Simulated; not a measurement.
# FeSnRu2S4, PBE: a self-consistent calculation at fixed positions

Program: an electronic-structure code (development build), plane waves with its own PAW datasets. The cell is a known structure type with other elements put in, at an estimated volume. It was generated, and needn't be a real material.

## Input

Lengths are in Å, energies in eV and positions fractional. Keys for the starting density, mixing and convergence are left out.

```yaml
crystal:
  lattice:
    - [0.0, 5.428013, 0.0]
    - [5.428013, 0.0, 0.0]
    - [2.714007, 2.714007, -5.331085]
  atoms:
    - { symbol: Fe, position: [0.0, 0.0, 0.0] }
    - { symbol: Sn, position: [0.5, 0.5, 0.0] }
    - { symbol: Ru, position: [0.25, 0.75, 0.5] }
    - { symbol: Ru, position: [0.75, 0.25, 0.5] }
    - { symbol: S, position: [0.377, 0.377, 0.736] }
    - { symbol: S, position: [0.623, 0.113, 0.264] }
    - { symbol: S, position: [0.887, 0.887, 0.736] }
    - { symbol: S, position: [0.113, 0.623, 0.264] }
kpoints:
  mp_grid: { grid: [4, 4, 4], shift: [0.0, 0.0, 0.5] }
magnetization:
  spin_polarized: false
scf:
  occupations: { method: fermi_dirac }
  lower_state_search: "off"
hamiltonian:
  pseudopotentials: { kind: paw }
  xc: pbe
basis:
  ecutwfc: 420
```

## Result

- Free energy: -25869.7559 eV per cell, -3233.7195 eV per atom (its zero depends on the PAW datasets)
- Energy extrapolated to zero smearing: -25869.6198 eV per cell
- Valence electrons: 86
- k-points at the start of the run: 11
- Spin: not polarised

Electrons near each atom are the smooth valence density's integral over a sphere (radii in Å: Fe 1.40, Sn 1.40, Ru 1.40, S 1.32). The spheres may overlap, only waves up to 11 Å⁻¹ are summed, and the values aren't ionic charges.

| Atom | Electrons |
|---|---|
| Fe 1 | 15.59 |
| Sn 2 | 12.46 |
| Ru 3 | 15.34 |
| Ru 4 | 15.34 |
| S 5 | 5.63 |
| S 6 | 5.63 |
| S 7 | 5.63 |
| S 8 | 5.63 |

Long-wave Fourier components of the smooth valence density, as its integral over the cell times exp(-iG·r), in electrons:

| h k l | d, Å | Re | Im |
|---|---|---|---|
| 0 0 1 | 5.331 | -2.97 | 0.00 |
| 0 1 1 | 4.837 | 3.34 | 0.00 |
| 1 0 1 | 4.837 | 3.34 | 0.00 |
| 0 1 0 | 4.837 | 3.34 | 0.00 |
| 1 0 0 | 4.837 | 3.34 | 0.00 |
| 1 1 1 | 3.838 | -0.65 | 0.00 |
| 1 -1 0 | 3.838 | -0.65 | 0.00 |
| 1 1 0 | 3.115 | 39.9 | 11.0 |
| 1 1 2 | 3.115 | 39.9 | -11.0 |
| 1 -1 1 | 3.115 | 39.9 | 11.0 |
| 1 -1 -1 | 3.115 | 39.9 | -11.0 |
| 0 1 2 | 2.973 | 3.09 | 0.00 |
| 1 0 2 | 2.973 | 3.09 | 0.00 |
| 0 1 -1 | 2.973 | 3.09 | 0.00 |

This state isn't known to be the ground state.
